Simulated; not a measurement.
# S4Bi4Br4, r2SCAN: a self-consistent calculation at fixed positions

Program: an electronic-structure code (development build), plane waves with its own PAW datasets. The cell is a known structure type with other elements put in, then strained and with its atoms displaced. It was generated, and needn't be a real material.

## Input

Lengths are in Å, energies in eV and positions fractional. Keys for the starting density, mixing and convergence are left out.

```yaml
crystal:
  lattice:
    - [8.057567, -0.055715, 0.0333]
    - [-0.028721, 4.049365, -0.027764]
    - [0.042928, -0.069432, 10.242468]
  atoms:
    - { symbol: S, position: [0.816699, 0.196603, 0.945861] }
    - { symbol: S, position: [0.696147, 0.864058, 0.435149] }
    - { symbol: S, position: [0.335689, 0.252952, 0.526943] }
    - { symbol: S, position: [0.178972, 0.753833, 0.075582] }
    - { symbol: Bi, position: [0.120613, 0.232237, 0.849849] }
    - { symbol: Bi, position: [0.360076, 0.769454, 0.362909] }
    - { symbol: Bi, position: [0.636775, 0.24694, 0.643927] }
    - { symbol: Bi, position: [0.905021, 0.738631, 0.111167] }
    - { symbol: Br, position: [0.520892, 0.254372, 0.192923] }
    - { symbol: Br, position: [0.02026, 0.753016, 0.679864] }
    - { symbol: Br, position: [0.005785, 0.247526, 0.335645] }
    - { symbol: Br, position: [0.460351, 0.722891, 0.808932] }
kpoints:
  mp_grid: { grid: [3, 5, 2], shift: [0.0, 0.0, 0.5] }
magnetization:
  spin_polarized: false
scf:
  occupations: { method: fermi_dirac }
  lower_state_search: "off"
hamiltonian:
  pseudopotentials: { kind: paw }
  xc: r2scan
basis:
  ecutwfc: 500
```

## Result

- Free energy: -64443.8539 eV per cell, -5370.3212 eV per atom (its zero depends on the PAW datasets)
- Energy extrapolated to zero smearing: -64443.8536 eV per cell
- Valence electrons: 112
- k-points at the start of the run: 15
- Spin: not polarised

Electrons near each atom are the smooth valence density's integral over a sphere (radii in Å: S 1.32, Bi 1.40, Br 1.40). The spheres may overlap, only waves up to 11 Å⁻¹ are summed, and the values aren't ionic charges.

| Atom | Electrons |
|---|---|
| S 1 | 5.29 |
| S 2 | 5.15 |
| S 3 | 5.33 |
| S 4 | 5.43 |
| Bi 5 | 12.58 |
| Bi 6 | 12.62 |
| Bi 7 | 12.58 |
| Bi 8 | 12.85 |
| Br 9 | 6.09 |
| Br 10 | 6.10 |
| Br 11 | 6.05 |
| Br 12 | 6.08 |

Long-wave Fourier components of the smooth valence density, as its integral over the cell times exp(-iG·r), in electrons:

| h k l | d, Å | Re | Im |
|---|---|---|---|
| 0 0 1 | 10.242 | -0.74 | 0.82 |
| 1 0 0 | 8.057 | 3.53 | -3.02 |
| 1 0 1 | 6.357 | 20.3 | 1.63 |
| 1 0 -1 | 6.307 | 23.7 | 0.54 |
| 0 0 2 | 5.121 | -5.83 | 1.43 |
| 1 0 2 | 4.338 | 22.7 | 2.21 |
| 1 0 -2 | 4.306 | -17.0 | 4.87 |
| 0 1 0 | 4.049 | 4.86 | -0.86 |
| 2 0 0 | 4.028 | 7.54 | -0.40 |
| 0 1 -1 | 3.783 | -20.4 | 3.45 |
| 2 0 1 | 3.759 | 26.2 | -0.08 |
| 0 1 1 | 3.748 | 16.3 | 2.40 |
| 2 0 -1 | 3.738 | -18.1 | 1.74 |
| 1 -1 0 | 3.638 | -4.95 | -0.94 |

This state isn't known to be the ground state.
